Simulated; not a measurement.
# SeMg, a composed functional: a self-consistent calculation at fixed positions

Program: an electronic-structure code (development build), plane waves with its own PAW datasets. The cell is a known structure type with other elements put in, at an estimated volume. It was generated, and needn't be a real material.

## Input

Lengths are in Å, energies in eV and positions fractional. Keys for the starting density, mixing and convergence are left out.

```yaml
crystal:
  lattice:
    - [0.0, 2.688961, 2.688961]
    - [2.688961, 0.0, 2.688961]
    - [2.688961, 2.688961, 0.0]
  atoms:
    - { symbol: Se, position: [0.5, 0.5, 0.5] }
    - { symbol: Mg, position: [0.0, 0.0, 0.0] }
kpoints:
  mp_grid: { grid: [4, 4, 4], shift: [0, 0, 0] }
magnetization:
  spin_polarized: false
scf:
  occupations: { method: cold, width: 0.0147 }
hamiltonian:
  pseudopotentials: { kind: paw }
  xc:
    exchange: pbe
    correlation: pbe
    exx: { coeff: 0.258, omega: 0.242 }
basis:
  ecutwfc: 420
```

## Result

The hybrid ran on the mesh above. Its free energy and density were then corrected to a 6×6×6 mesh, by adding the change that a PBE run showed between the two meshes.

- Free energy: -7397.3992 eV per cell, -3698.6996 eV per atom (its zero depends on the PAW datasets)
- Valence electrons: 26
- k-points at the start of the run: 8
- Spin: not polarised

Electrons near each atom are the smooth valence density's integral over a sphere (radii in Å: Se 1.40, Mg 1.40). The spheres may overlap, only waves up to 11 Å⁻¹ are summed, and the values aren't ionic charges.

| Atom | Electrons |
|---|---|
| Se 1 | 15.29 |
| Mg 2 | 9.00 |

Long-wave Fourier components of the smooth valence density, as its integral over the cell times exp(-iG·r), in electrons:

| h k l | d, Å | Re | Im |
|---|---|---|---|
| 0 0 1 | 3.105 | -4.06 | 0.00 |
| 0 1 0 | 3.105 | -4.06 | 0.00 |
| 1 0 0 | 3.105 | -4.06 | 0.00 |
| 1 1 1 | 3.105 | -4.06 | 0.00 |
| 0 1 1 | 2.689 | 16.8 | 0.00 |
| 1 0 1 | 2.689 | 16.8 | 0.00 |
| 1 1 0 | 2.689 | 16.8 | 0.00 |
| 1 2 1 | 1.901 | 12.9 | 0.00 |
| 2 1 1 | 1.901 | 12.9 | 0.00 |
| 0 1 -1 | 1.901 | 12.9 | 0.00 |
| 1 0 -1 | 1.901 | 12.9 | 0.00 |
| 1 1 2 | 1.901 | 12.9 | 0.00 |
| 1 -1 0 | 1.901 | 12.9 | 0.00 |
| 0 1 2 | 1.621 | -1.17 | 0.00 |

This state isn't known to be the ground state.
